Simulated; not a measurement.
# NiO2H, a composed functional: a self-consistent calculation at fixed positions

Program: an electronic-structure code (development build), plane waves with its own PAW datasets. The cell is a known structure type with other elements put in, at an estimated volume. It was generated, and needn't be a real material.

## Input

Lengths are in Å, energies in eV and positions fractional. Keys for the starting density, mixing and convergence are left out.

```yaml
crystal:
  lattice:
    - [2.79552999, 0.0, 0.0]
    - [-1.397765, 2.42099984, 0.0]
    - [0.0, -1.61399686, 5.35902437]
  atoms:
    - { symbol: Ni, position: [0.0, 0.0, 0.0], spin: 2.0 }
    - { symbol: O, position: [0.10792, 0.21584, 0.32376] }
    - { symbol: O, position: [0.89208, 0.78416, 0.67624] }
    - { symbol: H, position: [0.5, 0.0, 0.5] }
kpoints:
  mp_grid: { grid: [7, 8, 4], shift: [0, 0, 0] }
magnetization:
  spin_polarized: true
scf:
  occupations: { method: fermi_dirac, width: 0.0882 }
hamiltonian:
  pseudopotentials: { kind: paw }
  xc:
    exchange: pbe
    correlation: pbe
    exx: [{ coeff: 0.204, omega: 0.416 }, { coeff: 0.082 }]
basis:
  ecutwfc: 420
```

## Result

- Free energy: -6981.3085 eV per cell, -1745.3271 eV per atom (its zero depends on the PAW datasets)
- Energy extrapolated to zero smearing: -6981.2991 eV per cell
- Valence electrons: 31
- k-points at the start of the run: 114
- Spin: collinear
- Total spin moment of the cell: about -3.0 μB

Electrons near each atom are the smooth valence density's integral over a sphere (radii in Å: Ni 1.38, O 0.95, H 0.66). The spheres may overlap, only waves up to 11 Å⁻¹ are summed, and the values aren't ionic charges. The spin moments are the program's own, from other spheres that don't overlap.

| Atom | Electrons | Spin moment, μB |
|---|---|---|
| Ni 1 | 18.34 | -1.38 |
| O 2 | 5.50 | -0.72 |
| O 3 | 5.50 | -0.72 |
| H 4 | 0.31 | 0.07 |

Long-wave Fourier components of the smooth valence density, as its integral over the cell times exp(-iG·r), in electrons:

| h k l | d, Å | Re | Im |
|---|---|---|---|
| 0 0 1 | 5.359 | 10.5 | 0.00 |
| 0 0 2 | 2.679 | 8.26 | 0.00 |
| 0 1 -1 | 2.394 | 17.2 | 0.00 |
| 1 0 0 | 2.394 | 17.3 | 0.00 |
| 1 -1 0 | 2.394 | 17.3 | 0.00 |
| 1 0 -1 | 2.318 | 13.4 | 0.00 |
| 0 1 0 | 2.318 | 13.4 | 0.00 |
| 1 -1 1 | 2.318 | 13.4 | 0.00 |
| 0 1 -2 | 2.074 | 5.37 | 0.00 |
| 1 0 1 | 2.074 | 5.36 | 0.00 |
| 1 -1 -1 | 2.074 | 5.36 | 0.00 |
| 1 0 -2 | 1.934 | 4.56 | 0.00 |
| 0 1 1 | 1.934 | 4.57 | 0.00 |
| 1 -1 2 | 1.934 | 4.57 | 0.00 |

This state isn't known to be the ground state.
